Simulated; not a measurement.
# VO2Li, PBE +U: a self-consistent calculation at fixed positions

Program: an electronic-structure code (development build), plane waves with its own PAW datasets. The cell is strained, with displaced atoms. It was generated, and needn't be a real material.

## Input

Lengths are in Å, energies in eV and positions fractional. Keys for the starting density, mixing and convergence are left out.

```yaml
crystal:
  lattice:
    - [2.85213, -0.01901, 0.06736]
    - [-1.442528, 2.460075, -0.015357]
    - [-1.314641, 0.863084, 5.025699]
  atoms:
    - { symbol: V, position: [0.409101, 0.364676, 0.502941] }
    - { symbol: O, position: [0.261648, 0.786357, 0.737881] }
    - { symbol: O, position: [0.636852, 0.211519, 0.258815] }
    - { symbol: Li, position: [0.028397, 0.031794, 0.968603] }
kpoints:
  mp_grid: { grid: [7, 7, 4], shift: [0.5, 0.0, 0.0] }
magnetization:
  spin_polarized: true
  magnetic_field: 347.87
scf:
  occupations: { method: fermi_dirac }
hamiltonian:
  pseudopotentials: { kind: paw }
  xc: pbe
  hubbard:
    projectors: all-electron-ortho-atomic
    sites: [{ species: V, l: d, u_eff: 6.62 }]
basis:
  ecutwfc: 420
```

## Result

- Free energy: -4250.3572 eV per cell, -1062.5893 eV per atom (its zero depends on the PAW datasets)
- Energy extrapolated to zero smearing: -4250.3572 eV per cell
- Valence electrons: 28
- k-points at the start of the run: 99
- Spin: collinear
- Total spin moment of the cell: about 2.0 μB

Electrons near each atom are the smooth valence density's integral over a sphere (radii in Å: V 1.40, O 0.95, Li 1.40). The spheres may overlap, only waves up to 11 Å⁻¹ are summed, and the values aren't ionic charges. The spin moments are the program's own, from other spheres that don't overlap.

| Atom | Electrons | Spin moment, μB |
|---|---|---|
| V 1 | 13.50 | 1.32 |
| O 2 | 5.90 | 0.01 |
| O 3 | 5.80 | -0.01 |
| Li 4 | 3.64 | 0.00 |

Eigenvalues of the Hubbard occupation matrices (spin up; spin down):

- V 1 3d: 0.16 0.21 0.31 0.99 0.99; 0.07 0.09 0.13 0.16 0.25

Long-wave Fourier components of the smooth valence density, as its integral over the cell times exp(-iG·r), in electrons:

| h k l | d, Å | Re | Im |
|---|---|---|---|
| 0 0 1 | 5.049 | -9.05 | 0.62 |
| 0 0 2 | 2.524 | 0.93 | 0.24 |
| 1 0 0 | 2.436 | -7.00 | -5.01 |
| 1 -1 -1 | 2.433 | -3.51 | 2.04 |
| 0 1 0 | 2.413 | -1.15 | -5.56 |
| 1 -1 0 | 2.379 | 1.20 | -4.20 |
| 0 1 1 | 2.342 | -1.11 | 4.93 |
| 1 0 -1 | 2.298 | 0.82 | 1.11 |
| 1 0 1 | 2.103 | 12.5 | 5.16 |
| 1 -1 -2 | 2.043 | 13.0 | -0.21 |
| 0 1 -1 | 2.043 | 11.3 | 3.88 |
| 1 -1 1 | 1.950 | -4.42 | 1.81 |
| 0 1 2 | 1.919 | -2.92 | -3.80 |
| 1 0 -2 | 1.861 | -0.44 | -2.97 |

This state isn't known to be the ground state.
